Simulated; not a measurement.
# Ag3O7PrBa2, r2SCAN: a self-consistent calculation at fixed positions

Program: an electronic-structure code (development build), plane waves with its own PAW datasets. The cell is a known structure type with other elements put in, at an estimated volume. It was generated, and needn't be a real material.

## Input

Lengths are in Å, energies in eV and positions fractional. Keys for the starting density, mixing and convergence are left out.

```yaml
crystal:
  lattice:
    - [3.995454, 0.0, 0.0]
    - [0.0, 3.995454, 0.0]
    - [0.0, 0.0, 12.074676]
  atoms:
    - { symbol: Ag, position: [0.0, 0.0, 0.3516] }
    - { symbol: Ag, position: [0.0, 0.0, 0.6484] }
    - { symbol: O, position: [0.5, 0.0, 0.0] }
    - { symbol: Pr, position: [0.5, 0.5, 0.5] }
    - { symbol: O, position: [0.0, 0.5, 0.373] }
    - { symbol: O, position: [0.0, 0.5, 0.627] }
    - { symbol: O, position: [0.0, 0.0, 0.163] }
    - { symbol: O, position: [0.0, 0.0, 0.837] }
    - { symbol: O, position: [0.5, 0.0, 0.362] }
    - { symbol: O, position: [0.5, 0.0, 0.638] }
    - { symbol: Ba, position: [0.5, 0.5, 0.1894] }
    - { symbol: Ba, position: [0.5, 0.5, 0.8106] }
    - { symbol: Ag, position: [0.0, 0.0, 0.0] }
kpoints:
  mp_grid: { grid: [5, 5, 2], shift: [0.0, 0.0, 0.5] }
magnetization:
  spin_polarized: false
scf:
  occupations: { method: fermi_dirac, width: 0.0213 }
  lower_state_search: standard
hamiltonian:
  pseudopotentials: { kind: paw }
  xc: r2scan
basis:
  ecutwfc: 500
```

## Result

- Free energy: -45671.3670 eV per cell, -3513.1821 eV per atom (its zero depends on the PAW datasets)
- Energy extrapolated to zero smearing: -45671.3496 eV per cell
- Valence electrons: 132
- k-points at the start of the run: 9
- Spin: not polarised

Electrons near each atom are the smooth valence density's integral over a sphere (radii in Å: Ag 1.40, O 0.95, Pr 1.40, Ba 1.40). The spheres may overlap, only waves up to 11 Å⁻¹ are summed, and the values aren't ionic charges.

| Atom | Electrons |
|---|---|
| Ag 1 | 18.68 |
| Ag 2 | 18.68 |
| O 3 | 5.66 |
| Pr 4 | 10.29 |
| O 5 | 5.72 |
| O 6 | 5.72 |
| O 7 | 5.67 |
| O 8 | 5.67 |
| O 9 | 5.73 |
| O 10 | 5.73 |
| Ba 11 | 7.37 |
| Ba 12 | 7.37 |
| Ag 13 | 18.63 |

Long-wave Fourier components of the smooth valence density, as its integral over the cell times exp(-iG·r), in electrons:

| h k l | d, Å | Re | Im |
|---|---|---|---|
| 0 0 1 | 12.075 | -12.6 | 0.00 |
| 0 0 2 | 6.037 | 4.82 | 0.00 |
| 0 0 3 | 4.025 | 36.5 | 0.00 |
| 0 1 0 | 3.995 | 42.0 | 0.00 |
| 1 0 0 | 3.995 | 31.4 | 0.00 |
| 0 1 1 | 3.793 | 11.9 | 0.00 |
| 0 1 -1 | 3.793 | 11.9 | 0.00 |
| 1 0 1 | 3.793 | 0.50 | 0.00 |
| 1 0 -1 | 3.793 | 0.50 | 0.00 |
| 0 1 2 | 3.332 | 4.21 | 0.00 |
| 0 1 -2 | 3.332 | 4.21 | 0.00 |
| 1 0 2 | 3.332 | -2.74 | 0.00 |
| 1 0 -2 | 3.332 | -2.74 | 0.00 |
| 0 0 4 | 3.019 | -20.8 | 0.00 |

This state isn't known to be the ground state.
